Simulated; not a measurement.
# F10Ge2, r2SCAN: a self-consistent calculation at fixed positions

Program: an electronic-structure code (development build), plane waves with its own PAW datasets. The cell is a known structure type with other elements put in, at an estimated volume. It was generated, and needn't be a real material.

## Input

Lengths are in Å, energies in eV and positions fractional. Keys for the starting density, mixing and convergence are left out.

```yaml
crystal:
  lattice:
    - [2.82734, 4.897093, 0.0]
    - [-2.82734, 4.897093, 0.0]
    - [0.0, 0.0, 6.284719]
  atoms:
    - { symbol: F, position: [0.3333, 0.3334, 0.9853] }
    - { symbol: F, position: [0.6666, 0.6667, 0.4853] }
    - { symbol: F, position: [0.3333, 0.3334, 0.5147] }
    - { symbol: F, position: [0.6667, 0.6667, 0.0147] }
    - { symbol: F, position: [0.1681, 0.1681, 0.25] }
    - { symbol: F, position: [0.8319, 0.3362, 0.75] }
    - { symbol: F, position: [0.6638, 0.1681, 0.25] }
    - { symbol: F, position: [0.8319, 0.8319, 0.75] }
    - { symbol: F, position: [0.1681, 0.6638, 0.25] }
    - { symbol: F, position: [0.3362, 0.8319, 0.75] }
    - { symbol: Ge, position: [0.3333, 0.3334, 0.25] }
    - { symbol: Ge, position: [0.6666, 0.6667, 0.75] }
kpoints:
  mp_grid: { grid: [4, 4, 3], shift: [0.0, 0.0, 0.0] }
magnetization:
  spin_polarized: false
scf:
  occupations: { method: methfessel_paxton, width: 0.0601 }
  lower_state_search: "off"
hamiltonian:
  pseudopotentials: { kind: paw }
  xc: r2scan
basis:
  ecutwfc: 500
```

## Result

- Free energy: -16694.5518 eV per cell, -1391.2127 eV per atom (its zero depends on the PAW datasets)
- Energy extrapolated to zero smearing: -16694.5463 eV per cell
- Valence electrons: 98
- k-points at the start of the run: 26
- Spin: not polarised

Electrons near each atom are the smooth valence density's integral over a sphere (radii in Å: F 0.96, Ge 1.40). The spheres may overlap, only waves up to 11 Å⁻¹ are summed, and the values aren't ionic charges.

| Atom | Electrons |
|---|---|
| F 1 | 6.75 |
| F 2 | 6.76 |
| F 3 | 6.76 |
| F 4 | 6.75 |
| F 5 | 6.80 |
| F 6 | 6.80 |
| F 7 | 6.81 |
| F 8 | 6.80 |
| F 9 | 6.80 |
| F 10 | 6.81 |
| Ge 11 | 17.94 |
| Ge 12 | 17.94 |

Long-wave Fourier components of the smooth valence density, as its integral over the cell times exp(-iG·r), in electrons:

| h k l | d, Å | Re | Im |
|---|---|---|---|
| 0 1 0 | 4.897 | -18.2 | 0.01 |
| 1 0 0 | 4.897 | -18.2 | -0.01 |
| 1 1 0 | 4.897 | -18.2 | 0.00 |
| 0 1 1 | 3.863 | -27.0 | 0.01 |
| 0 1 -1 | 3.863 | 27.0 | -0.01 |
| 1 0 1 | 3.863 | -27.0 | 0.00 |
| 1 0 -1 | 3.863 | 27.0 | 0.01 |
| 1 1 1 | 3.863 | 27.0 | 0.00 |
| 1 1 -1 | 3.863 | -27.0 | 0.00 |
| 0 0 2 | 3.142 | -30.9 | 0.00 |
| 1 -1 0 | 2.827 | 28.9 | 0.02 |
| 1 2 0 | 2.827 | 28.9 | -0.02 |
| 2 1 0 | 2.827 | 28.9 | 0.01 |
| 0 1 2 | 2.645 | -5.78 | 0.00 |

This state isn't known to be the ground state.
